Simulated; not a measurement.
# Cl8V4Mn2, a composed functional: a self-consistent calculation at fixed positions

Program: an electronic-structure code (development build), plane waves with its own PAW datasets. The cell is a known structure type with other elements put in, at an estimated volume. It was generated, and needn't be a real material.

## Input

Lengths are in Å, energies in eV and positions fractional. Keys for the starting density, mixing and convergence are left out.

```yaml
crystal:
  lattice:
    - [0.0, 5.54704529, 5.54704529]
    - [5.54704529, 0.0, 5.54704529]
    - [5.54704529, 5.54704529, 0.0]
  atoms:
    - { symbol: Cl, position: [0.2639, 0.2639, 0.2639] }
    - { symbol: Cl, position: [0.2917, 0.7361, 0.7361] }
    - { symbol: Cl, position: [0.2639, 0.2639, 0.7083] }
    - { symbol: Cl, position: [0.7361, 0.2917, 0.7361] }
    - { symbol: Cl, position: [0.7083, 0.2639, 0.2639] }
    - { symbol: Cl, position: [0.7361, 0.7361, 0.7361] }
    - { symbol: Cl, position: [0.2639, 0.7083, 0.2639] }
    - { symbol: Cl, position: [0.7361, 0.7361, 0.2917] }
    - { symbol: V, position: [0.5, 0.5, 0.5] }
    - { symbol: V, position: [0.0, 0.5, 0.5] }
    - { symbol: V, position: [0.5, 0.5, 0.0] }
    - { symbol: V, position: [0.5, 0.0, 0.5] }
    - { symbol: Mn, position: [0.125, 0.125, 0.125] }
    - { symbol: Mn, position: [0.875, 0.875, 0.875] }
kpoints:
  mp_grid: { grid: [3, 3, 3], shift: [0.0, 0.0, 0.0] }
magnetization:
  spin_polarized: false
scf:
  occupations: { method: cold, width: 0.0121 }
  lower_state_search: "off"
hamiltonian:
  pseudopotentials: { kind: paw }
  xc: { exchange: rpbe, correlation: pbe }
basis:
  ecutwfc: 420
```

## Result

- Free energy: -28135.2610 eV per cell, -2009.6615 eV per atom (its zero depends on the PAW datasets)
- Energy extrapolated to zero smearing: -28135.2611 eV per cell
- Valence electrons: 138
- k-points at the start of the run: 4
- Spin: not polarised

Electrons near each atom are the smooth valence density's integral over a sphere (radii in Å: Cl 1.28, V 1.40, Mn 1.40). The spheres may overlap, only waves up to 11 Å⁻¹ are summed, and the values aren't ionic charges.

| Atom | Electrons |
|---|---|
| Cl 1 | 6.23 |
| Cl 2 | 6.23 |
| Cl 3 | 6.23 |
| Cl 4 | 6.23 |
| Cl 5 | 6.23 |
| Cl 6 | 6.23 |
| Cl 7 | 6.23 |
| Cl 8 | 6.23 |
| V 9 | 11.74 |
| V 10 | 11.74 |
| V 11 | 11.74 |
| V 12 | 11.74 |
| Mn 13 | 13.89 |
| Mn 14 | 13.89 |

Long-wave Fourier components of the smooth valence density, as its integral over the cell times exp(-iG·r), in electrons:

| h k l | d, Å | Re | Im |
|---|---|---|---|
| 0 0 1 | 6.405 | -10.0 | 0.00 |
| 0 1 0 | 6.405 | -10.0 | 0.00 |
| 1 0 0 | 6.405 | -10.0 | 0.00 |
| 1 1 1 | 6.405 | 10.0 | 0.00 |
| 0 1 -1 | 3.922 | 24.9 | 0.00 |
| 1 0 -1 | 3.922 | 24.9 | 0.00 |
| 1 1 2 | 3.922 | -24.9 | 0.00 |
| 1 2 1 | 3.922 | -24.9 | 0.00 |
| 1 -1 0 | 3.922 | 24.9 | 0.00 |
| 2 1 1 | 3.922 | -24.9 | 0.00 |
| 0 1 2 | 3.345 | -32.1 | 0.00 |
| 0 2 1 | 3.345 | -32.1 | 0.00 |
| 1 0 2 | 3.345 | -32.1 | 0.00 |
| 1 1 -1 | 3.345 | 32.1 | 0.00 |

This state isn't known to be the ground state.
